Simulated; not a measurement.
# NiCr2S4, r2SCAN: a self-consistent calculation at fixed positions

Program: an electronic-structure code (development build), plane waves with its own PAW datasets. The cell matches entry 1008079 of the Crystallography Open Database, at 1.008 times its volume per atom.

## Input

Lengths are in Å, energies in eV and positions fractional. Keys for the starting density, mixing and convergence are left out.

```yaml
crystal:
  lattice:
    - [0.0, 3.428722, 0.0]
    - [5.955149, 0.0, 0.0]
    - [-2.875244, 1.714361, -5.583263]
  atoms:
    - { symbol: Ni, position: [0.5, 0.5, 0.0] }
    - { symbol: Cr, position: [0.242, 0.7673, 0.516] }
    - { symbol: Cr, position: [0.758, 0.2327, 0.484] }
    - { symbol: S, position: [0.87, 0.478, 0.26] }
    - { symbol: S, position: [0.13, 0.522, 0.74] }
    - { symbol: S, position: [0.381, 0.942, 0.238] }
    - { symbol: S, position: [0.619, 0.058, 0.762] }
kpoints:
  mp_grid: { grid: [6, 4, 3], shift: [0.5, 0.0, 0.0] }
magnetization:
  spin_polarized: false
scf:
  occupations: { method: fermi_dirac }
  lower_state_search: "off"
hamiltonian:
  pseudopotentials: { kind: paw }
  xc: r2scan
basis:
  ecutwfc: 500
```

## Result

- Free energy: -16236.3673 eV per cell, -2319.4810 eV per atom (its zero depends on the PAW datasets)
- Energy extrapolated to zero smearing: -16236.1913 eV per cell
- Valence electrons: 70
- k-points at the start of the run: 36
- Spin: not polarised

Electrons near each atom are the smooth valence density's integral over a sphere (radii in Å: Ni 1.38, Cr 1.40, S 1.32). The spheres may overlap, only waves up to 11 Å⁻¹ are summed, and the values aren't ionic charges.

| Atom | Electrons |
|---|---|
| Ni 1 | 17.70 |
| Cr 2 | 13.39 |
| Cr 3 | 13.39 |
| S 4 | 5.44 |
| S 5 | 5.44 |
| S 6 | 5.39 |
| S 7 | 5.39 |

Long-wave Fourier components of the smooth valence density, as its integral over the cell times exp(-iG·r), in electrons:

| h k l | d, Å | Re | Im |
|---|---|---|---|
| 0 0 1 | 5.583 | -7.72 | 0.00 |
| 0 1 0 | 5.294 | -14.1 | 0.00 |
| 0 1 -1 | 5.214 | -17.1 | 0.00 |
| 1 0 0 | 3.278 | -13.4 | 0.00 |
| 1 0 1 | 3.278 | -13.4 | 0.00 |
| 0 1 1 | 3.183 | -15.9 | 0.00 |
| 0 1 -2 | 3.131 | -15.6 | 0.00 |
| 0 2 -1 | 2.977 | 27.1 | 0.00 |
| 1 1 0 | 2.971 | 26.8 | 0.00 |
| 1 -1 1 | 2.971 | 26.8 | 0.00 |
| 0 0 2 | 2.792 | 21.5 | 0.00 |
| 0 2 0 | 2.647 | 3.05 | 0.00 |
| 1 1 1 | 2.633 | -10.8 | 0.00 |
| 1 -1 0 | 2.633 | -10.8 | 0.00 |

This state isn't known to be the ground state.
